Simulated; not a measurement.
# Os4Li2, a composed functional: a self-consistent calculation at fixed positions

Program: an electronic-structure code (development build), plane waves with its own PAW datasets. The cell is a known structure type with other elements put in, at an estimated volume. It was generated, and needn't be a real material.

## Input

Lengths are in Å, energies in eV and positions fractional. Keys for the starting density, mixing and convergence are left out.

```yaml
crystal:
  lattice:
    - [0.0, 3.414873, 3.414873]
    - [3.414873, 0.0, 3.414873]
    - [3.414873, 3.414873, 0.0]
  atoms:
    - { symbol: Os, position: [0.625, 0.625, 0.625] }
    - { symbol: Os, position: [0.125, 0.625, 0.625] }
    - { symbol: Os, position: [0.625, 0.625, 0.125] }
    - { symbol: Os, position: [0.625, 0.125, 0.625] }
    - { symbol: Li, position: [0.0, 0.0, 0.0] }
    - { symbol: Li, position: [0.25, 0.25, 0.25] }
kpoints:
  mp_grid: { grid: [3, 3, 3], shift: [0, 0, 0] }
magnetization:
  spin_polarized: false
scf:
  occupations: { method: fermi_dirac, width: 0.0147 }
hamiltonian:
  pseudopotentials: { kind: paw }
  xc:
    exchange: pbe
    correlation: pbe
    exx: { coeff: 0.42, omega: 0.292 }
basis:
  ecutwfc: 420
```

## Result

The hybrid ran on the mesh above. Its free energy and density were then corrected to a 5×5×5 mesh, by adding the change that a PBE run showed between the two meshes.

- Free energy: -45951.0860 eV per cell, -7658.5143 eV per atom (its zero depends on the PAW datasets)
- Valence electrons: 70
- k-points at the start of the run: 4
- Spin: not polarised

Electrons near each atom are the smooth valence density's integral over a sphere (radii in Å: Os 1.40, Li 1.40). The spheres may overlap, only waves up to 11 Å⁻¹ are summed, and the values aren't ionic charges.

| Atom | Electrons |
|---|---|
| Os 1 | 15.73 |
| Os 2 | 15.73 |
| Os 3 | 15.73 |
| Os 4 | 15.73 |
| Li 5 | 3.16 |
| Li 6 | 3.16 |

Long-wave Fourier components of the smooth valence density, as its integral over the cell times exp(-iG·r), in electrons:

| h k l | d, Å | Re | Im |
|---|---|---|---|
| 0 0 1 | 3.943 | -13.8 | 13.8 |
| 0 1 0 | 3.943 | -13.8 | 13.8 |
| 1 0 0 | 3.943 | -13.8 | 13.8 |
| 1 1 1 | 3.943 | -13.8 | -13.8 |
| 0 1 -1 | 2.415 | 3.23 | 0.00 |
| 1 0 -1 | 2.415 | 3.23 | 0.00 |
| 1 1 2 | 2.415 | 3.23 | 0.00 |
| 1 -1 0 | 2.415 | 3.23 | 0.00 |
| 1 2 1 | 2.415 | 3.23 | 0.00 |
| 2 1 1 | 2.415 | 3.23 | 0.00 |
| 0 1 2 | 2.059 | 9.06 | 9.06 |
| 0 2 1 | 2.059 | 9.06 | 9.06 |
| 1 0 2 | 2.059 | 9.06 | 9.06 |
| 1 1 -1 | 2.059 | 9.06 | -9.06 |

This state isn't known to be the ground state.
